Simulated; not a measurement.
# O2Cl2Ti2, a composed functional: a self-consistent calculation at fixed positions

Program: an electronic-structure code (development build), plane waves with its own PAW datasets. The cell is disordered. It was generated, and needn't be a real material.

## Input

Lengths are in Å, energies in eV and positions fractional. Keys for the starting density, mixing and convergence are left out.

```yaml
crystal:
  lattice:
    - [4.917222, -0.139474, -0.040235]
    - [0.962211, 4.321651, 0.526464]
    - [0.71152, 0.146199, 5.290287]
  atoms:
    - { symbol: O, position: [0.381542, 0.462196, 0.507919] }
    - { symbol: O, position: [0.18314, 0.103618, 0.609002] }
    - { symbol: Cl, position: [0.449629, 0.459524, 0.050347] }
    - { symbol: Cl, position: [0.317992, 0.949058, 0.230287] }
    - { symbol: Ti, position: [0.685364, 0.972483, 0.762393] }
    - { symbol: Ti, position: [0.899833, 0.553562, 0.307125] }
kpoints:
  mp_grid: { grid: [4, 4, 4], shift: [0.0, 0.0, 0.0] }
magnetization:
  spin_polarized: false
scf:
  occupations: { method: fermi_dirac, width: 0.1419 }
  lower_state_search: "off"
hamiltonian:
  pseudopotentials: { kind: paw }
  xc: { exchange: { rpw86: 0.16, b88: 0.84 }, correlation: vwn5 }
basis:
  ecutwfc: 420
```

## Result

- Free energy: -8416.6597 eV per cell, -1402.7766 eV per atom (its zero depends on the PAW datasets)
- Energy extrapolated to zero smearing: -8416.3634 eV per cell
- Valence electrons: 50
- k-points at the start of the run: 36
- Spin: not polarised

Electrons near each atom are the smooth valence density's integral over a sphere (radii in Å: O 0.95, Cl 1.28, Ti 1.40). The spheres may overlap, only waves up to 11 Å⁻¹ are summed, and the values aren't ionic charges.

| Atom | Electrons |
|---|---|
| O 1 | 5.38 |
| O 2 | 5.38 |
| Cl 3 | 6.26 |
| Cl 4 | 6.23 |
| Ti 5 | 10.31 |
| Ti 6 | 10.34 |

Long-wave Fourier components of the smooth valence density, as its integral over the cell times exp(-iG·r), in electrons:

| h k l | d, Å | Re | Im |
|---|---|---|---|
| 0 0 1 | 5.236 | -6.41 | -2.81 |
| 1 0 0 | 4.810 | -5.18 | -0.94 |
| 0 1 0 | 4.328 | -0.68 | 0.53 |
| 1 0 1 | 3.723 | -9.19 | -1.44 |
| 0 1 1 | 3.619 | 5.72 | 16.4 |
| 1 1 0 | 3.529 | -7.41 | 1.83 |
| 1 0 -1 | 3.386 | -0.49 | 8.92 |
| 1 1 1 | 3.232 | -5.37 | 3.98 |
| 0 1 -1 | 3.111 | -1.92 | -11.9 |
| 1 -1 0 | 2.976 | 3.21 | -1.30 |
| 1 1 -1 | 2.694 | 10.1 | 0.40 |
| 1 -1 -1 | 2.640 | 9.82 | -3.64 |
| 0 0 2 | 2.618 | -6.83 | -1.46 |
| 1 -1 1 | 2.538 | -14.5 | 6.95 |

This state isn't known to be the ground state.
